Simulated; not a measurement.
# SbAsMg2Cu2, LDA: a self-consistent calculation at fixed positions

Program: an electronic-structure code (development build), plane waves with its own PAW datasets. The cell is a crystal's, with a point defect. It was generated, and needn't be a real material.

## Input

Lengths are in Å, energies in eV and positions fractional. Keys for the starting density, mixing and convergence are left out.

```yaml
crystal:
  lattice:
    - [-6.010489, 2.961259, 2.934947]
    - [3.063849, 0.010091, 3.042066]
    - [3.043763, 3.008121, 0.030176]
  atoms:
    - { symbol: Sb, position: [0.950551, 0.975826, 0.986685], spin: 0.0 }
    - { symbol: As, position: [0.512702, 0.499442, 0.549433], spin: 0.0 }
    - { symbol: Mg, position: [0.256727, 0.797155, 0.723502], spin: 0.0 }
    - { symbol: Mg, position: [0.771065, 0.204647, 0.289014], spin: 0.0 }
    - { symbol: Cu, position: [0.141513, 0.371652, 0.362676], spin: 1.0 }
    - { symbol: Cu, position: [0.625885, 0.867605, 0.832175], spin: 1.0 }
kpoints:
  mp_grid: { grid: [3, 5, 5], shift: [0.5, 0.0, 0.5] }
magnetization:
  spin_polarized: true
scf:
  occupations: { method: fermi_dirac }
hamiltonian:
  pseudopotentials: { kind: paw }
  xc: lda
basis:
  ecutwfc: 420
```

## Result

- Free energy: -28024.6113 eV per cell, -4670.7686 eV per atom (its zero depends on the PAW datasets)
- Energy extrapolated to zero smearing: -28024.5974 eV per cell
- Valence electrons: 88
- k-points at the start of the run: 38
- Spin: collinear, with every site's spin moment under 0.01 μB

Electrons near each atom are the smooth valence density's integral over a sphere (radii in Å: Sb 1.40, As 1.40, Mg 1.40, Cu 1.40). The spheres may overlap, only waves up to 11 Å⁻¹ are summed, and the values aren't ionic charges.

| Atom | Electrons |
|---|---|
| Sb 1 | 13.45 |
| As 2 | 14.13 |
| Mg 3 | 9.03 |
| Mg 4 | 9.22 |
| Cu 5 | 18.70 |
| Cu 6 | 19.10 |

Long-wave Fourier components of the smooth valence density, as its integral over the cell times exp(-iG·r), in electrons:

| h k l | d, Å | Re | Im |
|---|---|---|---|
| 1 0 0 | 6.871 | -1.50 | 3.91 |
| 1 -1 -1 | 3.678 | -1.78 | -3.36 |
| 0 1 0 | 3.650 | 3.03 | 1.71 |
| 0 0 1 | 3.621 | -6.10 | 6.11 |
| 0 1 1 | 3.510 | -1.08 | 30.0 |
| 1 -1 0 | 3.494 | 9.48 | 32.7 |
| 1 0 -1 | 3.464 | 12.6 | 35.5 |
| 2 0 0 | 3.436 | 0.82 | -23.8 |
| 2 -1 -1 | 3.029 | 4.39 | 12.2 |
| 1 1 0 | 3.007 | 2.59 | 2.54 |
| 1 0 1 | 2.994 | 2.44 | -5.57 |
| 1 1 1 | 2.765 | 2.30 | 5.27 |
| 2 -1 0 | 2.762 | -5.65 | 4.22 |
| 2 0 -1 | 2.744 | -0.72 | 2.59 |

This state isn't known to be the ground state.
